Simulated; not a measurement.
# Al2LuGe2, PBE: a self-consistent calculation at fixed positions

Program: an electronic-structure code (development build), plane waves with its own PAW datasets. The cell matches entry 1537026 of the Crystallography Open Database, at 0.995 times its volume per atom.

## Input

Lengths are in Å, energies in eV and positions fractional. Keys for the starting density, mixing and convergence are left out.

```yaml
crystal:
  lattice:
    - [4.153112, 0.0, 0.0]
    - [-2.076556, 3.596705, 0.0]
    - [0.0, 0.0, 6.604047]
  atoms:
    - { symbol: Al, position: [0.3333, 0.6667, 0.6415] }
    - { symbol: Al, position: [0.6667, 0.3333, 0.3585] }
    - { symbol: Lu, position: [0.0, 0.0, 0.0] }
    - { symbol: Ge, position: [0.3333, 0.6667, 0.25137] }
    - { symbol: Ge, position: [0.6667, 0.3333, 0.74863] }
kpoints:
  mp_grid: { grid: [5, 5, 3], shift: [0.0, 0.0, 0.0] }
magnetization:
  spin_polarized: false
scf:
  occupations: { method: fermi_dirac }
  lower_state_search: "off"
hamiltonian:
  pseudopotentials: { kind: paw }
  xc: pbe
basis:
  ecutwfc: 420
```

## Result

- Free energy: -24399.1281 eV per cell, -4879.8256 eV per atom (its zero depends on the PAW datasets)
- Energy extrapolated to zero smearing: -24399.1040 eV per cell
- Valence electrons: 59
- k-points at the start of the run: 24
- Spin: not polarised

Electrons near each atom are the smooth valence density's integral over a sphere (radii in Å: Al 1.40, Lu 1.40, Ge 1.40). The spheres may overlap, only waves up to 11 Å⁻¹ are summed, and the values aren't ionic charges.

| Atom | Electrons |
|---|---|
| Al 1 | 2.23 |
| Al 2 | 2.23 |
| Lu 3 | 22.85 |
| Ge 4 | 13.26 |
| Ge 5 | 13.26 |

Long-wave Fourier components of the smooth valence density, as its integral over the cell times exp(-iG·r), in electrons:

| h k l | d, Å | Re | Im |
|---|---|---|---|
| 0 0 1 | 6.604 | 19.8 | 0.00 |
| 0 1 0 | 3.597 | 7.25 | 0.00 |
| 1 0 0 | 3.597 | 7.25 | 0.00 |
| 1 -1 0 | 3.597 | 7.24 | 0.00 |
| 0 0 2 | 3.302 | -2.77 | 0.00 |
| 0 1 1 | 3.159 | 34.7 | 0.00 |
| 0 1 -1 | 3.159 | 1.57 | 0.00 |
| 1 0 1 | 3.159 | 1.57 | 0.00 |
| 1 0 -1 | 3.159 | 34.7 | 0.00 |
| 1 -1 1 | 3.159 | 34.6 | 0.00 |
| 1 -1 -1 | 3.159 | 1.58 | 0.00 |
| 0 1 2 | 2.432 | 23.2 | 0.00 |
| 0 1 -2 | 2.432 | 23.5 | 0.00 |
| 1 0 2 | 2.432 | 23.5 | 0.00 |

This state isn't known to be the ground state.
